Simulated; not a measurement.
# EuIn3Zn, PBE: a self-consistent calculation at fixed positions

Program: an electronic-structure code (development build), plane waves with its own PAW datasets. The cell is a known structure type with other elements put in, then strained and with its atoms displaced. It was generated, and needn't be a real material.

## Input

Lengths are in Å, energies in eV and positions fractional. Keys for the starting density, mixing and convergence are left out.

```yaml
crystal:
  lattice:
    - [-0.003766, 4.585775, -0.001432]
    - [4.583387, -0.003766, -0.000149]
    - [2.29001, 2.292932, -6.185151]
  atoms:
    - { symbol: Eu, position: [0.966475, 0.029952, 0.039218] }
    - { symbol: In, position: [0.655796, 0.607763, 0.767182] }
    - { symbol: In, position: [0.411315, 0.393976, 0.234281] }
    - { symbol: In, position: [0.749352, 0.201215, 0.505356] }
    - { symbol: Zn, position: [0.24033, 0.717755, 0.492251] }
kpoints:
  mp_grid: { grid: [4, 4, 3], shift: [0.5, 0.5, 0.5] }
magnetization:
  spin_polarized: false
scf:
  occupations: { method: fermi_dirac }
  lower_state_search: "off"
hamiltonian:
  pseudopotentials: { kind: paw }
  xc: pbe
basis:
  ecutwfc: 420
```

## Result

- Free energy: -28873.0752 eV per cell, -5774.6150 eV per atom (its zero depends on the PAW datasets)
- Energy extrapolated to zero smearing: -28872.6149 eV per cell
- Valence electrons: 68
- k-points at the start of the run: 24
- Spin: not polarised

Electrons near each atom are the smooth valence density's integral over a sphere (radii in Å: Eu 1.40, In 1.40, Zn 1.40). The spheres may overlap, only waves up to 11 Å⁻¹ are summed, and the values aren't ionic charges.

| Atom | Electrons |
|---|---|
| Eu 1 | 14.69 |
| In 2 | 11.59 |
| In 3 | 11.61 |
| In 4 | 11.56 |
| Zn 5 | 11.14 |

Long-wave Fourier components of the smooth valence density, as its integral over the cell times exp(-iG·r), in electrons:

| h k l | d, Å | Re | Im |
|---|---|---|---|
| 0 0 1 | 6.184 | -5.76 | -3.69 |
| 1 0 1 | 4.301 | -3.57 | 2.91 |
| 1 0 0 | 4.299 | -1.05 | 5.36 |
| 0 1 1 | 4.298 | -2.58 | -5.38 |
| 0 1 0 | 4.298 | -2.16 | -1.80 |
| 1 -1 0 | 3.244 | 8.69 | 4.37 |
| 1 1 1 | 3.239 | 9.54 | -10.7 |
| 0 0 2 | 3.092 | 9.69 | -4.27 |
| 1 0 2 | 3.067 | 19.7 | -5.34 |
| 0 1 2 | 3.065 | 16.7 | -5.70 |
| 0 1 -1 | 3.065 | 16.8 | -0.61 |
| 1 0 -1 | 3.065 | 18.3 | 3.22 |
| 1 -1 1 | 2.873 | 27.0 | -2.37 |
| 1 -1 -1 | 2.873 | 22.5 | 2.05 |

This state isn't known to be the ground state.
